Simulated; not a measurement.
# LaSi2B2, HSE06: a self-consistent calculation at fixed positions

Program: an electronic-structure code (development build), plane waves with its own PAW datasets. The cell is a known structure type with other elements put in, then strained and with its atoms displaced. It was generated, and needn't be a real material.

## Input

Lengths are in Å, energies in eV and positions fractional. Keys for the starting density, mixing and convergence are left out.

```yaml
crystal:
  lattice:
    - [0.023487, 3.751311, -0.106389]
    - [3.728892, 0.023487, 0.073183]
    - [1.772813, 2.03768, -5.228249]
  atoms:
    - { symbol: La, position: [0.989155, 0.006826, 0.999856] }
    - { symbol: Si, position: [0.725423, 0.219113, 0.503664] }
    - { symbol: Si, position: [0.271922, 0.74106, 0.500233] }
    - { symbol: B, position: [0.369965, 0.388367, 0.242034] }
    - { symbol: B, position: [0.627681, 0.63729, 0.746251] }
kpoints:
  mp_grid: { grid: [4, 4, 2], shift: [0, 0, 0] }
magnetization:
  spin_polarized: false
scf:
  occupations: { method: fermi_dirac, width: 0.0141 }
hamiltonian:
  pseudopotentials: { kind: paw }
  xc: hse06
basis:
  ecutwfc: 420
```

## Result

The hybrid ran on the mesh above. Its free energy and density were then corrected to a 5×5×4 mesh, by adding the change that a PBE run showed between the two meshes.

- Free energy: -7838.3296 eV per cell, -1567.6659 eV per atom (its zero depends on the PAW datasets)
- Valence electrons: 25
- k-points at the start of the run: 20
- Spin: not polarised

Electrons near each atom are the smooth valence density's integral over a sphere (radii in Å: La 1.40, Si 1.40, B 1.15). The spheres may overlap, only waves up to 11 Å⁻¹ are summed, and the values aren't ionic charges.

| Atom | Electrons |
|---|---|
| La 1 | 8.31 |
| Si 2 | 3.62 |
| Si 3 | 3.63 |
| B 4 | 2.65 |
| B 5 | 2.71 |

Long-wave Fourier components of the smooth valence density, as its integral over the cell times exp(-iG·r), in electrons:

| h k l | d, Å | Re | Im |
|---|---|---|---|
| 0 0 1 | 5.202 | 2.44 | 0.07 |
| 1 0 1 | 3.591 | 3.13 | 0.25 |
| 0 1 0 | 3.554 | 2.93 | 0.01 |
| 0 1 1 | 3.465 | 2.37 | -0.13 |
| 1 0 0 | 3.462 | 2.16 | 0.33 |
| 1 1 1 | 2.661 | 4.04 | -0.19 |
| 1 -1 0 | 2.623 | 3.86 | 0.71 |
| 1 0 2 | 2.621 | 4.36 | 0.34 |
| 0 0 2 | 2.601 | 2.01 | -0.18 |
| 0 1 -1 | 2.591 | 4.29 | -0.33 |
| 0 1 2 | 2.490 | 3.99 | -0.12 |
| 1 0 -1 | 2.475 | 4.09 | 0.15 |
| 1 -1 1 | 2.410 | 3.35 | 0.17 |
| 1 1 2 | 2.381 | 3.21 | 0.17 |

This state isn't known to be the ground state.
